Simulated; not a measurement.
# Ta2I3O2, PBEsol with spin-orbit coupling: a self-consistent calculation at fixed positions

Program: an electronic-structure code (development build), plane waves with its own PAW datasets. The cell is a crystal's, with a point defect. It was generated, and needn't be a real material.

## Input

Lengths are in Å, energies in eV and positions fractional. Keys for the starting density, mixing and convergence are left out.

```yaml
crystal:
  lattice:
    - [0.02709, 3.860958, 0.032758]
    - [7.487087, -1.876813, -0.051084]
    - [1.968825, -0.047214, -7.060202]
  atoms:
    - { symbol: Ta, position: [0.995058, 0.005741, 0.704465] }
    - { symbol: Ta, position: [0.998258, 0.995453, 0.295627] }
    - { symbol: I, position: [0.879407, 0.748935, 0.070248] }
    - { symbol: I, position: [0.143692, 0.309448, 0.40317] }
    - { symbol: I, position: [0.826574, 0.688323, 0.588142] }
    - { symbol: O, position: [0.508359, 0.988356, 0.711001] }
    - { symbol: O, position: [0.507456, 0.012375, 0.294244] }
kpoints:
  mp_grid: { grid: [5, 3, 3], shift: [0.0, 0.0, 0.0] }
magnetization:
  noncollinear: true
  spin_orbit: true
scf:
  occupations: { method: fermi_dirac }
hamiltonian:
  pseudopotentials: { kind: paw_fr }
  xc: pbesol
basis:
  ecutwfc: 420
```

## Result

- Free energy: -43087.2787 eV per cell, -6155.3255 eV per atom (its zero depends on the PAW datasets)
- Energy extrapolated to zero smearing: -43087.2194 eV per cell
- Valence electrons: 89
- k-points at the start of the run: 23
- Spin: spinor wavefunctions, with every site's spin moment under 0.01 μB

Electrons near each atom are the smooth valence density's integral over a sphere (radii in Å: Ta 1.40, I 1.40, O 0.95). The spheres may overlap, only waves up to 11 Å⁻¹ are summed, and the values aren't ionic charges.

| Atom | Electrons |
|---|---|
| Ta 1 | 11.57 |
| Ta 2 | 11.56 |
| I 3 | 15.16 |
| I 4 | 15.21 |
| I 5 | 15.17 |
| O 6 | 5.76 |
| O 7 | 5.75 |

Long-wave Fourier components of the smooth valence density, as its integral over the cell times exp(-iG·r), in electrons:

| h k l | d, Å | Re | Im |
|---|---|---|---|
| 0 1 0 | 7.215 | 22.5 | 15.2 |
| 0 0 1 | 7.050 | -21.0 | -7.19 |
| 0 1 1 | 5.915 | -8.76 | 13.2 |
| 0 1 -1 | 4.469 | 8.03 | 11.5 |
| 1 0 0 | 3.746 | 27.7 | 10.3 |
| 1 -1 0 | 3.712 | 27.8 | -6.60 |
| 0 2 1 | 3.640 | 4.86 | 6.01 |
| 0 2 0 | 3.607 | -3.21 | -0.39 |
| 0 1 2 | 3.576 | 4.03 | 8.72 |
| 0 0 2 | 3.525 | -4.65 | -8.04 |
| 1 -1 -1 | 3.409 | -10.9 | -5.57 |
| 1 0 1 | 3.385 | -11.6 | 0.77 |
| 1 0 -1 | 3.236 | 2.44 | 9.86 |
| 1 -1 1 | 3.173 | -0.51 | -10.4 |

This state isn't known to be the ground state.
